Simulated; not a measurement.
# ZnI2, PBEsol with spin-orbit coupling: a self-consistent calculation at fixed positions

Program: an electronic-structure code (development build), plane waves with its own PAW datasets. The cell is a known structure type with other elements put in, at an estimated volume. It was generated, and needn't be a real material.

## Input

Lengths are in Å, energies in eV and positions fractional. Keys for the starting density, mixing and convergence are left out.

```yaml
crystal:
  lattice:
    - [2.067301, 3.580669, 0.0]
    - [-2.067301, 3.580669, 0.0]
    - [0.0, 0.0, 6.682196]
  atoms:
    - { symbol: Zn, position: [0.0, 0.0, 0.0] }
    - { symbol: I, position: [0.3333, 0.3334, 0.2492] }
    - { symbol: I, position: [0.6667, 0.6666, 0.7508] }
kpoints:
  mp_grid: { grid: [5, 5, 3], shift: [0.0, 0.0, 0.5] }
magnetization:
  noncollinear: true
  spin_orbit: true
scf:
  occupations: { method: cold, width: 0.1094 }
hamiltonian:
  pseudopotentials: { kind: paw_fr }
  xc: pbesol
basis:
  ecutwfc: 420
```

## Result

- Free energy: -18152.8082 eV per cell, -6050.9361 eV per atom (its zero depends on the PAW datasets)
- Energy extrapolated to zero smearing: -18152.8082 eV per cell
- Valence electrons: 46
- k-points at the start of the run: 24
- Spin: spinor wavefunctions, with every site's spin moment under 0.01 μB

Electrons near each atom are the smooth valence density's integral over a sphere (radii in Å: Zn 1.40, I 1.40). The spheres may overlap, only waves up to 11 Å⁻¹ are summed, and the values aren't ionic charges.

| Atom | Electrons |
|---|---|
| Zn 1 | 10.92 |
| I 2 | 15.05 |
| I 3 | 15.05 |

Long-wave Fourier components of the smooth valence density, as the integral over the cell of the density times exp(-iG·r), in electrons:

| h k l | d, Å | Re | Im |
|---|---|---|---|
| 0 0 1 | 6.682 | 11.1 | 0.00 |
| 0 1 0 | 3.581 | -2.48 | 0.00 |
| 1 0 0 | 3.581 | -2.47 | 0.00 |
| 1 1 0 | 3.581 | -2.47 | 0.00 |
| 0 0 2 | 3.341 | -13.2 | 0.00 |
| 0 1 1 | 3.156 | -9.75 | 0.00 |
| 0 1 -1 | 3.156 | 26.8 | 0.00 |
| 1 1 1 | 3.156 | 26.8 | 0.00 |
| 1 1 -1 | 3.156 | -9.76 | 0.00 |
| 1 0 1 | 3.156 | -9.76 | 0.00 |
| 1 0 -1 | 3.156 | 26.8 | 0.00 |
| 0 1 2 | 2.443 | 15.5 | 0.00 |
| 0 1 -2 | 2.443 | 15.8 | 0.00 |
| 1 0 2 | 2.443 | 15.4 | 0.00 |

This state isn't known to be the ground state.
